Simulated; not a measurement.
# Tl4Ce4Pt4, LDA: a self-consistent calculation at fixed positions

Program: an electronic-structure code (development build), plane waves with its own PAW datasets. The cell is a known structure type with other elements put in, then strained and with its atoms displaced. It was generated, and needn't be a real material.

## Input

Lengths are in Å, energies in eV and positions fractional. Keys for the starting density, mixing and convergence are left out.

```yaml
crystal:
  lattice:
    - [7.439085, 5.3e-05, 0.000752]
    - [5.7e-05, 7.990474, -0.001007]
    - [0.000466, -0.000581, 4.614389]
  atoms:
    - { symbol: Tl, position: [0.82495, 0.914442, 0.759615] }
    - { symbol: Tl, position: [0.176709, 0.078581, 0.251152] }
    - { symbol: Tl, position: [0.676303, 0.413181, 0.259678] }
    - { symbol: Tl, position: [0.32566, 0.593485, 0.747221] }
    - { symbol: Ce, position: [0.497319, 0.19384, 0.743136] }
    - { symbol: Ce, position: [0.518654, 0.801733, 0.256818] }
    - { symbol: Ce, position: [0.002122, 0.704304, 0.246011] }
    - { symbol: Ce, position: [0.976881, 0.305725, 0.750061] }
    - { symbol: Pt, position: [0.714067, 0.580725, 0.749388] }
    - { symbol: Pt, position: [0.288725, 0.401066, 0.260708] }
    - { symbol: Pt, position: [0.785374, 0.095756, 0.260753] }
    - { symbol: Pt, position: [0.21674, 0.908683, 0.75541] }
kpoints:
  mp_grid: { grid: [3, 3, 4], shift: [0.5, 0.0, 0.0] }
magnetization:
  spin_polarized: false
scf:
  occupations: { method: fermi_dirac }
  lower_state_search: "off"
hamiltonian:
  pseudopotentials: { kind: paw }
  xc: lda
basis:
  ecutwfc: 420
```

## Result

- Free energy: -119164.1491 eV per cell, -9930.3458 eV per atom (its zero depends on the PAW datasets)
- Energy extrapolated to zero smearing: -119163.6868 eV per cell
- Valence electrons: 172
- k-points at the start of the run: 19
- Spin: not polarised

Electrons near each atom are the smooth valence density's integral over a sphere (radii in Å: Tl 1.40, Ce 1.40, Pt 1.40). The spheres may overlap, only waves up to 11 Å⁻¹ are summed, and the values aren't ionic charges.

| Atom | Electrons |
|---|---|
| Tl 1 | 11.59 |
| Tl 2 | 11.58 |
| Tl 3 | 11.64 |
| Tl 4 | 11.56 |
| Ce 5 | 9.32 |
| Ce 6 | 9.32 |
| Ce 7 | 9.32 |
| Ce 8 | 9.32 |
| Pt 9 | 17.07 |
| Pt 10 | 16.99 |
| Pt 11 | 17.07 |
| Pt 12 | 17.07 |

Long-wave Fourier components of the smooth valence density, as its integral over the cell times exp(-iG·r), in electrons:

| h k l | d, Å | Re | Im |
|---|---|---|---|
| 0 1 0 | 7.990 | 0.63 | -0.85 |
| 1 0 0 | 7.439 | -0.72 | 2.36 |
| 1 1 0 | 5.445 | 18.3 | -1.33 |
| 1 -1 0 | 5.445 | 14.9 | -2.40 |
| 0 0 1 | 4.614 | -2.23 | 0.06 |
| 0 1 -1 | 3.996 | 23.4 | 2.81 |
| 0 1 1 | 3.995 | -21.0 | 1.08 |
| 0 2 0 | 3.995 | 17.2 | 1.54 |
| 1 0 1 | 3.922 | 1.28 | -0.43 |
| 1 0 -1 | 3.921 | 1.48 | -0.26 |
| 2 0 0 | 3.720 | -42.1 | 1.35 |
| 1 -1 1 | 3.521 | 15.9 | -3.95 |
| 1 1 -1 | 3.520 | -17.3 | -2.27 |
| 1 1 1 | 3.520 | 16.5 | 0.80 |

This state isn't known to be the ground state.
